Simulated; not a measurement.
# CeMn2Sb2, PBE: a self-consistent calculation at fixed positions

Program: an electronic-structure code (development build), plane waves with its own PAW datasets. The cell is a known structure type with other elements put in, then strained and with its atoms displaced. It was generated, and needn't be a real material.

## Input

Lengths are in Å, energies in eV and positions fractional. Keys for the starting density, mixing and convergence are left out.

```yaml
crystal:
  lattice:
    - [4.717086, 0.060085, 0.097352]
    - [-2.306508, 4.101596, -0.120865]
    - [0.160151, -0.137127, 7.854161]
  atoms:
    - { symbol: Ce, position: [0.00157, 0.985603, 0.003536] }
    - { symbol: Mn, position: [0.333088, 0.644397, 0.619376] }
    - { symbol: Mn, position: [0.649354, 0.335828, 0.374568] }
    - { symbol: Sb, position: [0.338918, 0.647917, 0.264835] }
    - { symbol: Sb, position: [0.676455, 0.340225, 0.742939] }
kpoints:
  mp_grid: { grid: [4, 4, 3], shift: [0.0, 0.5, 0.0] }
magnetization:
  spin_polarized: true
scf:
  occupations: { method: fermi_dirac }
hamiltonian:
  pseudopotentials: { kind: paw }
  xc: pbe
basis:
  ecutwfc: 420
```

## Result

- Free energy: -27342.9697 eV per cell, -5468.5939 eV per atom (its zero depends on the PAW datasets)
- Energy extrapolated to zero smearing: -27342.8123 eV per cell
- Valence electrons: 72
- k-points at the start of the run: 24
- Spin: collinear
- Total spin moment of the cell: about 1.3 μB

Electrons near each atom are the smooth valence density's integral over a sphere (radii in Å: Ce 1.40, Mn 1.40, Sb 1.40). The spheres may overlap, only waves up to 11 Å⁻¹ are summed, and the values aren't ionic charges. The spin moments are the program's own, from other spheres that don't overlap.

| Atom | Electrons | Spin moment, μB |
|---|---|---|
| Ce 1 | 9.23 | 1.16 |
| Mn 2 | 13.88 | 4.04 |
| Mn 3 | 13.89 | -3.98 |
| Sb 4 | 13.20 | 0.00 |
| Sb 5 | 13.17 | -0.02 |

Long-wave Fourier components of the smooth valence density, as its integral over the cell times exp(-iG·r), in electrons:

| h k l | d, Å | Re | Im |
|---|---|---|---|
| 0 0 1 | 7.845 | -11.9 | -0.57 |
| 1 0 0 | 4.141 | -17.1 | -0.26 |
| 0 1 0 | 4.129 | -19.4 | -0.70 |
| 1 -1 0 | 4.047 | -12.0 | 0.20 |
| 0 0 2 | 3.923 | -14.0 | 0.78 |
| 0 1 -1 | 3.709 | 12.4 | 0.66 |
| 1 0 1 | 3.690 | 11.1 | 2.75 |
| 1 -1 1 | 3.678 | 16.6 | -2.96 |
| 1 0 -1 | 3.634 | 20.2 | -0.53 |
| 0 1 1 | 3.601 | 19.6 | 0.32 |
| 1 -1 -1 | 3.521 | 8.94 | 0.07 |
| 0 1 -2 | 2.896 | -1.06 | 1.19 |
| 1 -1 2 | 2.895 | 28.0 | -0.75 |
| 1 0 2 | 2.875 | -2.52 | -2.85 |

This state isn't known to be the ground state. An open f shell has many self-consistent states, and a run often ends in a higher one.
